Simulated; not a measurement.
# Pb4Mg4Ba2, a composed functional: a self-consistent calculation at fixed positions

Program: an electronic-structure code (development build), plane waves with its own PAW datasets. The cell is strained, with displaced atoms. It was generated, and needn't be a real material.

## Input

Lengths are in Å, energies in eV and positions fractional. Keys for the starting density, mixing and convergence are left out.

```yaml
crystal:
  lattice:
    - [5.048315, 0.000874, 0.011272]
    - [0.000874, 5.103039, -0.001235]
    - [0.0273, -0.002991, 11.968143]
  atoms:
    - { symbol: Pb, position: [0.954649, 0.515992, 0.869812] }
    - { symbol: Pb, position: [0.467941, 0.043718, 0.14586] }
    - { symbol: Mg, position: [0.027788, 0.996586, 0.020748] }
    - { symbol: Mg, position: [0.485161, 0.517934, 0.979668] }
    - { symbol: Mg, position: [0.986478, 0.543532, 0.637823] }
    - { symbol: Mg, position: [0.475641, 0.953905, 0.368381] }
    - { symbol: Ba, position: [0.998622, 0.494158, 0.236688] }
    - { symbol: Ba, position: [0.523503, 0.945978, 0.74092] }
    - { symbol: Pb, position: [0.988344, 0.065443, 0.498462] }
    - { symbol: Pb, position: [0.497514, 0.469835, 0.517208] }
kpoints:
  mp_grid: { grid: [2, 2, 1], shift: [0, 0, 0] }
magnetization:
  spin_polarized: false
scf:
  occupations: { method: fermi_dirac }
hamiltonian:
  pseudopotentials: { kind: paw }
  xc: { preset: r2scan0, exx: 0.352 }
basis:
  ecutwfc: 500
```

## Result

The hybrid ran on the mesh above. Its free energy and density were then corrected to a 4×4×2 mesh, by adding the change that an r2SCAN run showed between the two meshes.

- Free energy: -67307.8824 eV per cell, -6730.7882 eV per atom (its zero depends on the PAW datasets)
- Valence electrons: 116
- k-points at the start of the run: 4
- Spin: not polarised

Electrons near each atom are the smooth valence density's integral over a sphere (radii in Å: Pb 1.40, Mg 1.40, Ba 1.40). The spheres may overlap, only waves up to 11 Å⁻¹ are summed, and the values aren't ionic charges.

| Atom | Electrons |
|---|---|
| Pb 1 | 12.25 |
| Pb 2 | 12.26 |
| Mg 3 | 8.83 |
| Mg 4 | 8.83 |
| Mg 5 | 8.94 |
| Mg 6 | 8.89 |
| Ba 7 | 7.32 |
| Ba 8 | 7.33 |
| Pb 9 | 12.11 |
| Pb 10 | 12.13 |

Long-wave Fourier components of the smooth valence density, as its integral over the cell times exp(-iG·r), in electrons:

| h k l | d, Å | Re | Im |
|---|---|---|---|
| 0 0 1 | 11.968 | -2.72 | 0.70 |
| 0 0 2 | 5.984 | 20.0 | -3.92 |
| 0 1 0 | 5.103 | -1.43 | -0.62 |
| 1 0 0 | 5.048 | -0.21 | -0.30 |
| 0 1 -1 | 4.695 | 3.88 | 22.8 |
| 0 1 1 | 4.693 | -6.61 | -16.6 |
| 1 0 1 | 4.659 | -4.72 | 11.3 |
| 1 0 -1 | 4.644 | 7.83 | -14.7 |
| 0 0 3 | 3.989 | -7.89 | 4.31 |
| 0 1 -2 | 3.884 | 2.60 | -0.88 |
| 0 1 2 | 3.882 | -5.20 | -10.8 |
| 1 0 2 | 3.867 | -1.50 | -1.18 |
| 1 0 -2 | 3.850 | 4.05 | -2.62 |
| 1 1 0 | 3.590 | -8.58 | -6.33 |

This state isn't known to be the ground state.
